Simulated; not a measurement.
# Bi2K2F12, PBE: a self-consistent calculation at fixed positions

Program: an electronic-structure code (development build), plane waves with its own PAW datasets. The cell is a slab in vacuum. It was generated, and needn't be a real material.

## Input

Lengths are in Å, energies in eV and positions fractional. Keys for the starting density, mixing and convergence are left out.

```yaml
crystal:
  lattice:
    - [10.077223, 0.0, 0.0]
    - [-0.165023, -5.175773, 0.0]
    - [0.0, 0.0, 20.31564869]
  atoms:
    - { symbol: Bi, position: [0.237731, 0.974959, 0.4253552] }
    - { symbol: Bi, position: [0.743248, 0.951794, 0.41637727] }
    - { symbol: K, position: [0.981026, 0.477208, 0.55589253] }
    - { symbol: K, position: [0.48768, 0.410054, 0.54489618] }
    - { symbol: F, position: [0.265051, 0.632669, 0.50044763] }
    - { symbol: F, position: [0.745742, 0.676861, 0.60118732] }
    - { symbol: F, position: [0.261627, 0.267079, 0.61797264] }
    - { symbol: F, position: [0.727563, 0.2504, 0.48300557] }
    - { symbol: F, position: [0.076606, 0.055817, 0.50495334] }
    - { symbol: F, position: [0.886993, 0.721748, 0.45871672] }
    - { symbol: F, position: [0.112075, 0.837778, 0.6228492] }
    - { symbol: F, position: [0.882219, 0.328117, 0.39024644] }
    - { symbol: F, position: [0.649724, 0.072345, 0.60845641] }
    - { symbol: F, position: [0.369183, 0.757161, 0.3771508] }
    - { symbol: F, position: [0.602473, 0.799005, 0.49347669] }
    - { symbol: F, position: [0.382934, 0.254949, 0.45243193] }
kpoints:
  mp_grid: { grid: [2, 4, 1], shift: [0.0, 0.0, 0.0] }
magnetization:
  spin_polarized: false
scf:
  occupations: { method: fermi_dirac }
hamiltonian:
  pseudopotentials: { kind: paw }
  xc: pbe
basis:
  ecutwfc: 420
efield:
  axis: 3
  dipole_correction: true
```

## Result

- Free energy: -37559.7408 eV per cell, -2347.4838 eV per atom (its zero depends on the PAW datasets)
- Energy extrapolated to zero smearing: -37559.2983 eV per cell
- Valence electrons: 132
- k-points at the start of the run: 6
- Spin: not polarised

Electrons near each atom are the smooth valence density's integral over a sphere (radii in Å: Bi 1.40, K 1.40, F 0.96). The spheres may overlap, only waves up to 11 Å⁻¹ are summed, and the values aren't ionic charges.

| Atom | Electrons |
|---|---|
| Bi 1 | 12.65 |
| Bi 2 | 12.65 |
| K 3 | 7.81 |
| K 4 | 7.87 |
| F 5 | 6.56 |
| F 6 | 6.37 |
| F 7 | 6.37 |
| F 8 | 6.64 |
| F 9 | 6.56 |
| F 10 | 6.65 |
| F 11 | 6.36 |
| F 12 | 6.55 |
| F 13 | 6.35 |
| F 14 | 6.68 |
| F 15 | 6.60 |
| F 16 | 6.67 |

Long-wave Fourier components of the smooth valence density, as its integral over the cell times exp(-iG·r), in electrons:

| h k l | d, Å | Re | Im |
|---|---|---|---|
| 0 0 1 | 20.316 | -115 | -4.15 |
| 0 0 2 | 10.158 | 73.3 | 8.68 |
| 1 0 0 | 10.072 | 0.41 | 1.84 |
| 1 0 1 | 9.024 | 0.92 | -0.60 |
| 1 0 -1 | 9.024 | -0.96 | -4.02 |
| 1 0 2 | 7.152 | -1.97 | 0.88 |
| 1 0 -2 | 7.152 | 0.07 | 5.08 |
| 0 0 3 | 6.772 | -24.9 | -13.3 |
| 1 0 3 | 5.620 | 2.17 | -1.38 |
| 1 0 -3 | 5.620 | 1.90 | -3.27 |
| 0 1 0 | 5.176 | 14.2 | 5.41 |
| 0 0 4 | 5.079 | -10.3 | 16.9 |
| 2 0 0 | 5.036 | -27.6 | 2.03 |
| 0 1 1 | 5.016 | -8.34 | -12.3 |

This state isn't known to be the ground state.
